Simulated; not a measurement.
# GaGe, PBE0 with spin-orbit coupling: a self-consistent calculation at fixed positions

Program: an electronic-structure code (development build), plane waves with its own PAW datasets. The cell is a known structure type with other elements put in, then strained and with its atoms displaced. It was generated, and needn't be a real material.

## Input

Lengths are in Å, energies in eV and positions fractional. Keys for the starting density, mixing and convergence are left out.

```yaml
crystal:
  lattice:
    - [0.011553, 2.847008, 2.835065]
    - [2.835332, 0.027825, 2.818794]
    - [2.842912, 2.838317, 0.020245]
  atoms:
    - { symbol: Ga, position: [0.983378, 0.027568, 0.993284] }
    - { symbol: Ge, position: [0.252658, 0.267764, 0.263645] }
kpoints:
  mp_grid: { grid: [3, 3, 3], shift: [0, 0, 0] }
magnetization:
  noncollinear: true
  spin_orbit: true
scf:
  occupations: { method: fermi_dirac }
hamiltonian:
  pseudopotentials: { kind: paw_fr }
  xc: pbe0
basis:
  ecutwfc: 420
```

## Result

The hybrid ran on the mesh above. Its free energy and density were then corrected to a 6×6×6 mesh, by adding the change that a PBE run showed between the two meshes.

- Free energy: -8077.5424 eV per cell, -4038.7712 eV per atom (its zero depends on the PAW datasets)
- Valence electrons: 27
- k-points at the start of the run: 14
- Spin: spinor wavefunctions, with every site's spin moment under 0.01 μB

Electrons near each atom are the smooth valence density's integral over a sphere (radii in Å: Ga 1.40, Ge 1.40). The spheres may overlap, only waves up to 11 Å⁻¹ are summed, and the values aren't ionic charges.

| Atom | Electrons |
|---|---|
| Ga 1 | 12.14 |
| Ge 2 | 12.97 |

Long-wave Fourier components of the smooth valence density, as its integral over the cell times exp(-iG·r), in electrons:

| h k l | d, Å | Re | Im |
|---|---|---|---|
| 1 1 1 | 3.286 | 11.7 | 9.68 |
| 1 0 0 | 3.269 | 9.23 | -9.11 |
| 0 0 1 | 3.255 | 8.58 | -9.66 |
| 0 1 0 | 3.244 | 8.18 | -11.7 |
| 0 1 1 | 2.833 | -0.44 | 0.68 |
| 1 0 1 | 2.829 | -0.60 | 2.25 |
| 1 1 0 | 2.817 | -0.49 | 0.60 |
| 2 1 1 | 2.009 | 14.1 | -1.13 |
| 1 1 2 | 2.009 | 14.0 | -2.05 |
| 1 2 1 | 1.999 | 13.8 | -3.72 |
| 1 0 -1 | 1.996 | 14.1 | 0.92 |
| 1 -1 0 | 1.995 | 13.9 | 2.58 |
| 0 1 -1 | 1.983 | 14.0 | -1.66 |
| 2 1 2 | 1.715 | 4.03 | -5.31 |

This state isn't known to be the ground state.
